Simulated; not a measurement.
# Re4Si2O8, a composed functional: a self-consistent calculation at fixed positions

Program: an electronic-structure code (development build), plane waves with its own PAW datasets. The cell is a known structure type with other elements put in, then strained and with its atoms displaced. It was generated, and needn't be a real material.

## Input

Lengths are in Å, energies in eV and positions fractional. Keys for the starting density, mixing and convergence are left out.

```yaml
crystal:
  lattice:
    - [-2.790482, 0.006157, 4.734174]
    - [2.804147, -0.016974, 4.742301]
    - [2.774662, 5.485465, -0.002236]
  atoms:
    - { symbol: Re, position: [0.512537, 0.463091, 0.229617] }
    - { symbol: Re, position: [0.791142, 0.741527, 0.281389] }
    - { symbol: Re, position: [0.591064, 0.450885, 0.795259] }
    - { symbol: Re, position: [0.237047, 0.229987, 0.754698] }
    - { symbol: Si, position: [0.095278, 0.135849, 0.205852] }
    - { symbol: Si, position: [0.900381, 0.873487, 0.736903] }
    - { symbol: O, position: [0.271543, 0.162541, 0.087208] }
    - { symbol: O, position: [0.135226, 0.295047, 0.381996] }
    - { symbol: O, position: [0.259574, 0.748408, 0.427609] }
    - { symbol: O, position: [0.713858, 0.256629, 0.087574] }
    - { symbol: O, position: [0.660407, 0.880306, 0.905605] }
    - { symbol: O, position: [0.908557, 0.608181, 0.620791] }
    - { symbol: O, position: [0.731614, 0.239868, 0.583563] }
    - { symbol: O, position: [0.259208, 0.707887, 0.916288] }
kpoints:
  mp_grid: { grid: [4, 4, 4], shift: [0.0, 0.5, 0.0] }
magnetization:
  spin_polarized: false
scf:
  occupations: { method: fermi_dirac }
  lower_state_search: "off"
hamiltonian:
  pseudopotentials: { kind: paw }
  xc:
    exchange: { pbe: { weight: 1.0, kappa: 0.556, mu: 0.2513 } }
    correlation: pbesol
basis:
  ecutwfc: 420
```

## Result

- Free energy: -49479.5516 eV per cell, -3534.2537 eV per atom (its zero depends on the PAW datasets)
- Energy extrapolated to zero smearing: -49479.4037 eV per cell
- Valence electrons: 116
- k-points at the start of the run: 32
- Spin: not polarised

Electrons near each atom are the smooth valence density's integral over a sphere (radii in Å: Re 1.40, Si 1.40, O 0.95). The spheres may overlap, only waves up to 11 Å⁻¹ are summed, and the values aren't ionic charges.

| Atom | Electrons |
|---|---|
| Re 1 | 14.95 |
| Re 2 | 13.97 |
| Re 3 | 14.85 |
| Re 4 | 14.49 |
| Si 5 | 7.77 |
| Si 6 | 5.85 |
| O 7 | 6.13 |
| O 8 | 5.93 |
| O 9 | 5.70 |
| O 10 | 6.40 |
| O 11 | 5.82 |
| O 12 | 6.08 |
| O 13 | 5.96 |
| O 14 | 6.02 |

Long-wave Fourier components of the smooth valence density, as its integral over the cell times exp(-iG·r), in electrons:

| h k l | d, Å | Re | Im |
|---|---|---|---|
| 0 0 1 | 5.497 | 4.37 | 0.32 |
| 1 1 0 | 4.738 | 1.34 | -1.17 |
| 0 1 0 | 4.431 | -18.1 | -8.81 |
| 1 0 0 | 4.418 | -11.5 | 4.48 |
| 0 1 1 | 4.404 | 13.4 | -2.92 |
| 1 0 -1 | 4.398 | -18.2 | -0.79 |
| 1 1 -1 | 3.593 | 3.43 | 1.08 |
| 1 1 1 | 3.585 | 4.80 | -0.95 |
| 0 1 -1 | 2.930 | -3.09 | -3.58 |
| 1 0 1 | 2.924 | -7.34 | -0.61 |
| 1 0 -2 | 2.907 | 0.05 | -2.29 |
| 0 1 2 | 2.906 | -1.84 | 3.52 |
| 1 -1 -1 | 2.797 | 2.49 | 6.08 |
| 0 0 2 | 2.748 | -16.9 | 4.98 |

This state isn't known to be the ground state.
